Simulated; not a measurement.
# TeNi, HSE06: a self-consistent calculation at fixed positions

Program: an electronic-structure code (development build), plane waves with its own PAW datasets. The cell is a known structure type with other elements put in, at an estimated volume. It was generated, and needn't be a real material.

## Input

Lengths are in Å, energies in eV and positions fractional. Keys for the starting density, mixing and convergence are left out.

```yaml
crystal:
  lattice:
    - [0.0, 2.638104, 2.638104]
    - [2.638104, 0.0, 2.638104]
    - [2.638104, 2.638104, 0.0]
  atoms:
    - { symbol: Te, position: [0.5, 0.5, 0.5], spin: 0.0 }
    - { symbol: Ni, position: [0.0, 0.0, 0.0], spin: 2.0 }
kpoints:
  mp_grid: { grid: [6, 6, 6], shift: [0, 0, 0] }
magnetization:
  spin_polarized: true
scf:
  occupations: { method: fermi_dirac }
hamiltonian:
  pseudopotentials: { kind: paw }
  xc: hse06
basis:
  ecutwfc: 420
```

## Result

- Free energy: -12822.4153 eV per cell, -6411.2077 eV per atom (its zero depends on the PAW datasets)
- Energy extrapolated to zero smearing: -12822.4054 eV per cell
- Valence electrons: 34
- k-points at the start of the run: 16
- Spin: collinear
- Total spin moment of the cell: about 0.9 μB

Electrons near each atom are the smooth valence density's integral over a sphere (radii in Å: Te 1.40, Ni 1.38). The spheres may overlap, only waves up to 11 Å⁻¹ are summed, and the values aren't ionic charges. The spin moments are the program's own, from other spheres that don't overlap.

| Atom | Electrons | Spin moment, μB |
|---|---|---|
| Te 1 | 14.25 | -0.01 |
| Ni 2 | 17.70 | 0.90 |

Long-wave Fourier components of the smooth valence density, as the integral over the cell of the density times exp(-iG·r), in electrons:

| h k l | d, Å | Re | Im |
|---|---|---|---|
| 0 0 1 | 3.046 | 4.21 | 0.00 |
| 0 1 0 | 3.046 | 4.21 | 0.00 |
| 1 0 0 | 3.046 | 4.21 | 0.00 |
| 1 1 1 | 3.046 | 4.21 | 0.00 |
| 0 1 1 | 2.638 | 21.0 | 0.00 |
| 1 0 1 | 2.638 | 21.0 | 0.00 |
| 1 1 0 | 2.638 | 21.0 | 0.00 |
| 1 2 1 | 1.865 | 15.3 | 0.00 |
| 2 1 1 | 1.865 | 15.4 | 0.00 |
| 0 1 -1 | 1.865 | 15.4 | 0.00 |
| 1 0 -1 | 1.865 | 15.3 | 0.00 |
| 1 1 2 | 1.865 | 15.4 | 0.00 |
| 1 -1 0 | 1.865 | 15.4 | 0.00 |
| 0 1 2 | 1.591 | 4.16 | 0.00 |

This state isn't known to be the ground state.
